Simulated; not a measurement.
# Si2O4, a composed functional: a self-consistent calculation at fixed positions

Program: an electronic-structure code (development build), plane waves with its own PAW datasets. The cell matches entry 9012691 of the Crystallography Open Database, at 1.037 times its volume per atom.

## Input

Lengths are in Å, energies in eV and positions fractional. Keys for the starting density, mixing and convergence are left out.

```yaml
crystal:
  lattice:
    - [4.22762922, 0.0, 0.0]
    - [0.0, 4.22762922, 0.0]
    - [0.0, 0.0, 2.69761465]
  atoms:
    - { symbol: Si, position: [0.0, 0.0, 0.0] }
    - { symbol: Si, position: [0.5, 0.5, 0.5] }
    - { symbol: O, position: [0.30608, 0.30608, 0.0] }
    - { symbol: O, position: [0.19392, 0.80608, 0.5] }
    - { symbol: O, position: [0.69392, 0.69392, 0.0] }
    - { symbol: O, position: [0.80608, 0.19392, 0.5] }
kpoints:
  mp_grid: { grid: [4, 4, 7], shift: [0.5, 0.5, 0.5] }
magnetization:
  spin_polarized: false
scf:
  occupations: { method: fermi_dirac }
  lower_state_search: "off"
hamiltonian:
  pseudopotentials: { kind: paw }
  xc: { exchange: { pbe: 0.26, b88: 0.74 }, correlation: lyp }
basis:
  ecutwfc: 420
```

## Result

- Free energy: -3559.0131 eV per cell, -593.1688 eV per atom (its zero depends on the PAW datasets)
- Energy extrapolated to zero smearing: -3559.0131 eV per cell
- Valence electrons: 32
- k-points at the start of the run: 12
- Spin: not polarised

Electrons near each atom are the smooth valence density's integral over a sphere (radii in Å: Si 1.40, O 0.95). The spheres may overlap, only waves up to 11 Å⁻¹ are summed, and the values aren't ionic charges.

| Atom | Electrons |
|---|---|
| Si 1 | 6.15 |
| Si 2 | 6.15 |
| O 3 | 5.98 |
| O 4 | 5.98 |
| O 5 | 5.98 |
| O 6 | 5.98 |

Long-wave Fourier components of the smooth valence density, as its integral over the cell times exp(-iG·r), in electrons:

| h k l | d, Å | Re | Im |
|---|---|---|---|
| 1 1 0 | 2.989 | 3.86 | 0.00 |
| 1 -1 0 | 2.989 | 3.86 | 0.00 |
| 0 1 1 | 2.274 | -4.47 | 0.00 |
| 0 1 -1 | 2.274 | -4.47 | 0.00 |
| 1 0 1 | 2.274 | -4.47 | 0.00 |
| 1 0 -1 | 2.274 | -4.47 | 0.00 |
| 0 2 0 | 2.114 | -9.70 | 0.00 |
| 2 0 0 | 2.114 | -9.70 | 0.00 |
| 1 1 1 | 2.003 | -11.0 | 0.00 |
| 1 1 -1 | 2.003 | -11.0 | 0.00 |
| 1 -1 1 | 2.003 | 11.0 | 0.00 |
| 1 -1 -1 | 2.003 | 11.0 | 0.00 |
| 1 2 0 | 1.891 | 7.04 | 0.00 |
| 1 -2 0 | 1.891 | -7.04 | 0.00 |

This state isn't known to be the ground state.
